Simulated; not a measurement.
# Ba2Au4Co8, r2SCAN: a self-consistent calculation at fixed positions

Program: an electronic-structure code (development build), plane waves with its own PAW datasets. The cell is a known structure type with other elements put in, at an estimated volume. It was generated, and needn't be a real material.

## Input

Lengths are in Å, energies in eV and positions fractional. Keys for the starting density, mixing and convergence are left out.

```yaml
crystal:
  lattice:
    - [0.0, 6.582075, 0.0]
    - [6.582075, 0.0, 0.0]
    - [3.291038, 3.291038, -5.246967]
  atoms:
    - { symbol: Ba, position: [0.375, 0.125, 0.75] }
    - { symbol: Ba, position: [0.625, 0.875, 0.25] }
    - { symbol: Au, position: [0.5, 0.5, 0.0] }
    - { symbol: Au, position: [0.0, 0.5, 0.5] }
    - { symbol: Au, position: [0.0, 0.5, 0.0] }
    - { symbol: Au, position: [0.0, 0.0, 0.5] }
    - { symbol: Co, position: [0.3447, 0.4758, 0.3436] }
    - { symbol: Co, position: [0.9758, 0.3117, 0.8436] }
    - { symbol: Co, position: [0.8117, 0.1806, 0.3436] }
    - { symbol: Co, position: [0.6806, 0.8447, 0.8436] }
    - { symbol: Co, position: [0.6553, 0.5242, 0.6564] }
    - { symbol: Co, position: [0.0242, 0.6883, 0.1564] }
    - { symbol: Co, position: [0.1883, 0.8194, 0.6564] }
    - { symbol: Co, position: [0.3194, 0.1553, 0.1564] }
kpoints:
  mp_grid: { grid: [3, 3, 4], shift: [0.0, 0.0, 0.0] }
magnetization:
  spin_polarized: false
scf:
  occupations: { method: tetrahedron }
  lower_state_search: "off"
hamiltonian:
  pseudopotentials: { kind: paw }
  xc: r2scan
basis:
  ecutwfc: 500
```

## Result

- Free energy: -105597.0335 eV per cell, -7542.6452 eV per atom (its zero depends on the PAW datasets)
- Valence electrons: 232
- k-points at the start of the run: 19
- Spin: not polarised

Electrons near each atom are the smooth valence density's integral over a sphere (radii in Å: Ba 1.40, Au 1.40, Co 1.39). The spheres may overlap, only waves up to 11 Å⁻¹ are summed, and the values aren't ionic charges.

| Atom | Electrons |
|---|---|
| Ba 1 | 7.59 |
| Ba 2 | 7.59 |
| Au 3 | 19.25 |
| Au 4 | 19.25 |
| Au 5 | 19.25 |
| Au 6 | 19.25 |
| Co 7 | 17.86 |
| Co 8 | 17.86 |
| Co 9 | 17.86 |
| Co 10 | 17.86 |
| Co 11 | 17.86 |
| Co 12 | 17.86 |
| Co 13 | 17.86 |
| Co 14 | 17.86 |

Long-wave Fourier components of the smooth valence density, as its integral over the cell times exp(-iG·r), in electrons:

| h k l | d, Å | Re | Im |
|---|---|---|---|
| 0 1 0 | 5.576 | -34.5 | 0.00 |
| 0 1 1 | 5.576 | -34.5 | 0.00 |
| 1 0 0 | 5.576 | 34.5 | 0.00 |
| 1 0 1 | 5.576 | -34.5 | 0.00 |
| 1 1 0 | 3.482 | -3.24 | 0.00 |
| 1 -1 1 | 3.482 | 3.23 | 0.00 |
| 1 -1 -1 | 3.482 | -3.23 | 0.00 |
| 1 1 2 | 3.482 | 3.24 | 0.00 |
| 0 2 1 | 3.291 | -58.7 | 0.00 |
| 2 0 1 | 3.291 | 58.7 | 0.00 |
| 0 1 2 | 3.089 | 2.12 | 0.00 |
| 0 1 -1 | 3.089 | 2.12 | 0.00 |
| 1 0 2 | 3.089 | -2.12 | 0.00 |
| 1 0 -1 | 3.089 | 2.12 | 0.00 |

This state isn't known to be the ground state.
